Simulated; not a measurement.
# K2SrF6V, PBE +U: a self-consistent calculation at fixed positions

Program: an electronic-structure code (development build), plane waves with its own PAW datasets. The cell is a known structure type with other elements put in, then strained and with its atoms displaced. It was generated, and needn't be a real material.

## Input

Lengths are in Å, energies in eV and positions fractional. Keys for the starting density, mixing and convergence are left out.

```yaml
crystal:
  lattice:
    - [-0.12629, 4.397937, 4.517805]
    - [4.29577, -0.00758, 4.399095]
    - [4.366709, 4.350167, -0.07852]
  atoms:
    - { symbol: K, position: [0.25539, 0.243302, 0.28032] }
    - { symbol: K, position: [0.742189, 0.745949, 0.752642] }
    - { symbol: Sr, position: [0.493569, 0.505691, 0.515108] }
    - { symbol: F, position: [0.756909, 0.237081, 0.216706] }
    - { symbol: F, position: [0.260848, 0.760436, 0.244397] }
    - { symbol: F, position: [0.224906, 0.745415, 0.773603] }
    - { symbol: F, position: [0.749076, 0.250896, 0.763232] }
    - { symbol: F, position: [0.231594, 0.219031, 0.761709] }
    - { symbol: F, position: [0.766368, 0.766579, 0.211335] }
    - { symbol: V, position: [0.993344, 0.009278, 0.996911] }
kpoints:
  mp_grid: { grid: [4, 4, 4], shift: [0.0, 0.0, 0.5] }
magnetization:
  spin_polarized: true
scf:
  occupations: { method: gaussian, width: 0.0264 }
hamiltonian:
  pseudopotentials: { kind: paw }
  xc: pbe
  hubbard: { projectors: atomic, sites: [{ species: V, l: d, u_eff: 4.17 }] }
basis:
  ecutwfc: 420
```

## Result

- Free energy: -14393.3105 eV per cell, -1439.3311 eV per atom (its zero depends on the PAW datasets)
- Energy extrapolated to zero smearing: -14393.3105 eV per cell
- Valence electrons: 83
- k-points at the start of the run: 32
- Spin: collinear
- Total spin moment of the cell: about 3.0 μB

Electrons near each atom are the smooth valence density's integral over a sphere (radii in Å: K 1.40, Sr 1.40, F 0.96, V 1.40). The spheres may overlap, only waves up to 11 Å⁻¹ are summed, and the values aren't ionic charges. The spin moments are the program's own, from other spheres that don't overlap.

| Atom | Electrons | Spin moment, μB |
|---|---|---|
| K 1 | 7.79 | 0.00 |
| K 2 | 7.79 | 0.00 |
| Sr 3 | 8.30 | 0.00 |
| F 4 | 6.73 | 0.01 |
| F 5 | 6.72 | 0.00 |
| F 6 | 6.73 | 0.00 |
| F 7 | 6.74 | 0.00 |
| F 8 | 6.73 | 0.01 |
| F 9 | 6.71 | 0.01 |
| V 10 | 12.25 | 2.17 |

Eigenvalues of the Hubbard occupation matrices (spin up; spin down):

- V 10 3d: 0.19 0.22 0.99 1.00 1.00; 0.06 0.06 0.07 0.17 0.20

Long-wave Fourier components of the smooth valence density, as its integral over the cell times exp(-iG·r), in electrons:

| h k l | d, Å | Re | Im |
|---|---|---|---|
| 1 0 0 | 5.218 | 5.18 | 0.25 |
| 0 0 1 | 5.143 | 7.54 | 1.21 |
| 0 1 0 | 5.037 | 6.29 | -0.26 |
| 1 1 1 | 5.024 | 7.74 | 0.94 |
| 1 1 0 | 4.494 | 16.9 | -0.75 |
| 0 1 1 | 4.391 | 16.7 | -0.51 |
| 1 0 1 | 4.378 | 16.5 | 4.51 |
| 1 0 -1 | 3.213 | 13.7 | 2.56 |
| 2 1 1 | 3.149 | 12.8 | 1.63 |
| 0 1 -1 | 3.122 | 12.9 | 1.90 |
| 1 -1 0 | 3.119 | 12.6 | 0.44 |
| 1 1 2 | 3.081 | 12.4 | -0.48 |
| 1 2 1 | 3.074 | 13.0 | -6.98 |
| 2 1 0 | 2.741 | 1.25 | 0.24 |

This state isn't known to be the ground state.
